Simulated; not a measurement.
# O4Er2, r2SCAN: a self-consistent calculation at fixed positions

Program: an electronic-structure code (development build), plane waves with its own PAW datasets. The cell is a known structure type with other elements put in, at an estimated volume. It was generated, and needn't be a real material.

## Input

Lengths are in Å, energies in eV and positions fractional. Keys for the starting density, mixing and convergence are left out.

```yaml
crystal:
  lattice:
    - [0.0, 6.41498614, 0.0]
    - [-1.85184787, 3.20749307, 3.58210938]
    - [1.85184787, 3.20749307, 3.58210938]
  atoms:
    - { symbol: O, position: [0.08335, 0.25005, 0.24995] }
    - { symbol: O, position: [0.58335, 0.75005, 0.74995] }
    - { symbol: O, position: [0.41665, 0.25005, 0.24995] }
    - { symbol: O, position: [0.91665, 0.75005, 0.74995] }
    - { symbol: Er, position: [0.0, 0.0, 0.0] }
    - { symbol: Er, position: [0.5, 0.5, 0.5] }
kpoints:
  mp_grid: { grid: [4, 6, 6], shift: [0.5, 0.0, 0.0] }
magnetization:
  spin_polarized: true
scf:
  occupations: { method: gaussian, width: 0.0731 }
hamiltonian:
  pseudopotentials: { kind: paw }
  xc: r2scan
basis:
  ecutwfc: 500
```

## Result

- Free energy: -26471.7386 eV per cell, -4411.9564 eV per atom (its zero depends on the PAW datasets)
- Energy extrapolated to zero smearing: -26471.7288 eV per cell
- Valence electrons: 68
- k-points at the start of the run: 72 (the crystal's symmetry wasn't imposed)
- Spin: collinear
- Total spin moment of the cell: about 0.1 μB

Electrons near each atom are the smooth valence density's integral over a sphere (radii in Å: O 0.95, Er 1.40). The spheres may overlap, only waves up to 11 Å⁻¹ are summed, and the values aren't ionic charges. The spin moments are the program's own, from other spheres that don't overlap.

| Atom | Electrons | Spin moment, μB |
|---|---|---|
| O 1 | 5.46 | -0.34 |
| O 2 | 5.46 | 0.39 |
| O 3 | 5.46 | 0.39 |
| O 4 | 5.46 | -0.34 |
| Er 5 | 19.57 | -2.75 |
| Er 6 | 19.57 | 2.75 |

Long-wave Fourier components of the smooth valence density, as its integral over the cell times exp(-iG·r), in electrons:

| h k l | d, Å | Re | Im |
|---|---|---|---|
| 0 1 1 | 3.582 | 11.9 | 0.00 |
| 1 0 1 | 3.208 | 20.7 | 0.00 |
| 1 1 0 | 3.208 | 20.7 | 0.00 |
| 2 1 1 | 3.208 | 20.7 | 0.00 |
| 1 1 2 | 2.389 | 31.7 | 0.00 |
| 1 0 -1 | 2.389 | 31.8 | 0.00 |
| 1 -1 0 | 2.389 | 31.8 | 0.00 |
| 1 2 1 | 2.389 | 31.7 | 0.00 |
| 2 2 2 | 2.389 | 31.7 | 0.00 |
| 2 0 0 | 2.389 | 31.8 | 0.00 |
| 0 1 -1 | 1.852 | 29.2 | -0.01 |
| 3 1 2 | 1.852 | 29.1 | 0.00 |
| 3 2 1 | 1.852 | 29.1 | 0.00 |
| 0 2 2 | 1.791 | 27.1 | 0.00 |

This state isn't known to be the ground state. An open f shell has many self-consistent states, and a run often ends in a higher one.
